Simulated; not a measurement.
# F8Be6Sr2, a composed functional: a self-consistent calculation at fixed positions

Program: an electronic-structure code (development build), plane waves with its own PAW datasets. The cell is a known structure type with other elements put in, at an estimated volume, with no exact symmetry. It was generated, and needn't be a real material.

## Input

Lengths are in Å, energies in eV and positions fractional. Keys for the starting density, mixing and convergence are left out.

```yaml
crystal:
  lattice:
    - [4.92780401, 0.07973558, -0.02889026]
    - [-2.39484924, 4.14794548, -0.01373345]
    - [-0.05613194, -0.06321831, 9.27406024]
  atoms:
    - { symbol: F, position: [0.660559, 0.324749, 0.249842] }
    - { symbol: F, position: [0.345075, 0.66501, 0.75942] }
    - { symbol: Be, position: [0.014373, 0.99116, 0.001909] }
    - { symbol: Be, position: [0.001066, 0.999501, 0.486538] }
    - { symbol: F, position: [0.66983, 0.007542, 0.005736] }
    - { symbol: F, position: [0.342626, 0.31114, 0.497977] }
    - { symbol: F, position: [0.973307, 0.666059, 0.999423] }
    - { symbol: F, position: [0.664152, 0.033484, 0.501941] }
    - { symbol: F, position: [0.316336, 0.341028, 0.986079] }
    - { symbol: F, position: [0.003592, 0.657449, 0.50004] }
    - { symbol: Sr, position: [0.318498, 0.631925, 0.253742] }
    - { symbol: Sr, position: [0.672701, 0.331898, 0.744381] }
    - { symbol: Be, position: [0.305241, 0.646817, 0.574466] }
    - { symbol: Be, position: [0.321496, 0.644312, 0.920965] }
    - { symbol: Be, position: [0.675192, 0.331182, 0.072832] }
    - { symbol: Be, position: [0.681971, 0.307911, 0.434242] }
kpoints:
  mp_grid: { grid: [4, 4, 2], shift: [0.0, 0.0, 0.0] }
magnetization:
  spin_polarized: false
scf:
  occupations: { method: fermi_dirac }
  lower_state_search: "off"
hamiltonian:
  pseudopotentials: { kind: paw }
  xc: { exchange: { rpbe: 0.75, slater: 0.25 }, correlation: pbe }
basis:
  ecutwfc: 420
```

## Result

- Free energy: -14005.3020 eV per cell, -875.3314 eV per atom (its zero depends on the PAW datasets)
- Energy extrapolated to zero smearing: -14005.2266 eV per cell
- Valence electrons: 88
- k-points at the start of the run: 20
- Spin: not polarised

Electrons near each atom are the smooth valence density's integral over a sphere (radii in Å: F 0.96, Be 1.31, Sr 1.40). The spheres may overlap, only waves up to 11 Å⁻¹ are summed, and the values aren't ionic charges.

| Atom | Electrons |
|---|---|
| F 1 | 6.76 |
| F 2 | 6.80 |
| Be 3 | 4.14 |
| Be 4 | 3.25 |
| F 5 | 6.77 |
| F 6 | 6.78 |
| F 7 | 6.82 |
| F 8 | 6.84 |
| F 9 | 6.81 |
| F 10 | 6.80 |
| Sr 11 | 8.12 |
| Sr 12 | 8.13 |
| Be 13 | 2.85 |
| Be 14 | 4.06 |
| Be 15 | 3.32 |
| Be 16 | 4.44 |

Long-wave Fourier components of the smooth valence density, as its integral over the cell times exp(-iG·r), in electrons:

| h k l | d, Å | Re | Im |
|---|---|---|---|
| 0 0 1 | 9.273 | -0.22 | 0.31 |
| 0 0 2 | 4.636 | 15.5 | 1.38 |
| 1 0 0 | 4.307 | -11.4 | 0.56 |
| 1 -1 0 | 4.186 | -12.2 | -0.40 |
| 0 1 0 | 4.186 | -12.7 | -3.17 |
| 1 0 -1 | 3.932 | -0.25 | 0.92 |
| 1 0 1 | 3.881 | 1.86 | -0.36 |
| 0 1 -1 | 3.834 | 1.14 | 2.06 |
| 1 -1 -1 | 3.820 | 3.45 | 2.15 |
| 1 -1 1 | 3.811 | 1.19 | 2.28 |
| 0 1 1 | 3.796 | -2.31 | 2.23 |
| 1 0 -2 | 3.183 | 8.36 | 1.13 |
| 1 0 2 | 3.129 | 13.2 | 0.36 |
| 0 1 -2 | 3.128 | 11.4 | 0.31 |

This state isn't known to be the ground state.
